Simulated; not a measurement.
# IPNa2, BLYP: a self-consistent calculation at fixed positions

Program: an electronic-structure code (development build), plane waves with its own PAW datasets. The cell is a known structure type with other elements put in, then strained and with its atoms displaced. It was generated, and needn't be a real material.

## Input

Lengths are in Å, energies in eV and positions fractional. Keys for the starting density, mixing and convergence are left out.

```yaml
crystal:
  lattice:
    - [2.191943, 3.607574, -0.006551]
    - [-2.003455, 3.49875, -0.034412]
    - [-0.014513, -2.409789, 7.278035]
  atoms:
    - { symbol: I, position: [0.008504, 0.002945, 0.018754] }
    - { symbol: P, position: [0.507461, 0.506507, 0.498199] }
    - { symbol: Na, position: [0.247817, 0.208442, 0.700706] }
    - { symbol: Na, position: [0.775858, 0.744976, 0.298804] }
kpoints:
  mp_grid: { grid: [5, 5, 3], shift: [0.5, 0.0, 0.5] }
magnetization:
  spin_polarized: false
scf:
  occupations: { method: fermi_dirac }
  lower_state_search: "off"
hamiltonian:
  pseudopotentials: { kind: paw }
  xc: blyp
basis:
  ecutwfc: 420
```

## Result

- Free energy: -11270.3318 eV per cell, -2817.5829 eV per atom (its zero depends on the PAW datasets)
- Energy extrapolated to zero smearing: -11270.2419 eV per cell
- Valence electrons: 40
- k-points at the start of the run: 38
- Spin: not polarised

Electrons near each atom are the smooth valence density's integral over a sphere (radii in Å: I 1.40, P 1.39, Na 1.40). The spheres may overlap, only waves up to 11 Å⁻¹ are summed, and the values aren't ionic charges.

| Atom | Electrons |
|---|---|
| I 1 | 15.13 |
| P 2 | 4.12 |
| Na 3 | 8.31 |
| Na 4 | 8.35 |

Long-wave Fourier components of the smooth valence density, as its integral over the cell times exp(-iG·r), in electrons:

| h k l | d, Å | Re | Im |
|---|---|---|---|
| 0 0 1 | 7.263 | 6.01 | -1.88 |
| 1 0 0 | 3.646 | 10.5 | -0.59 |
| 0 0 2 | 3.632 | 2.34 | -2.74 |
| 1 1 -1 | 3.510 | 10.6 | 0.86 |
| 1 0 -1 | 3.493 | 0.07 | 1.65 |
| 0 1 0 | 3.474 | 10.6 | 0.13 |
| 0 1 -1 | 3.374 | -0.17 | -0.99 |
| 1 1 0 | 3.363 | -0.26 | -1.99 |
| 1 0 1 | 3.066 | 24.3 | -2.72 |
| 1 1 -2 | 2.990 | 23.8 | 2.29 |
| 0 1 1 | 2.938 | 23.4 | 0.36 |
| 1 0 -2 | 2.810 | 14.4 | 1.32 |
| 0 1 -2 | 2.766 | 13.9 | 3.00 |
| 1 1 1 | 2.736 | 14.0 | -1.18 |

This state isn't known to be the ground state.
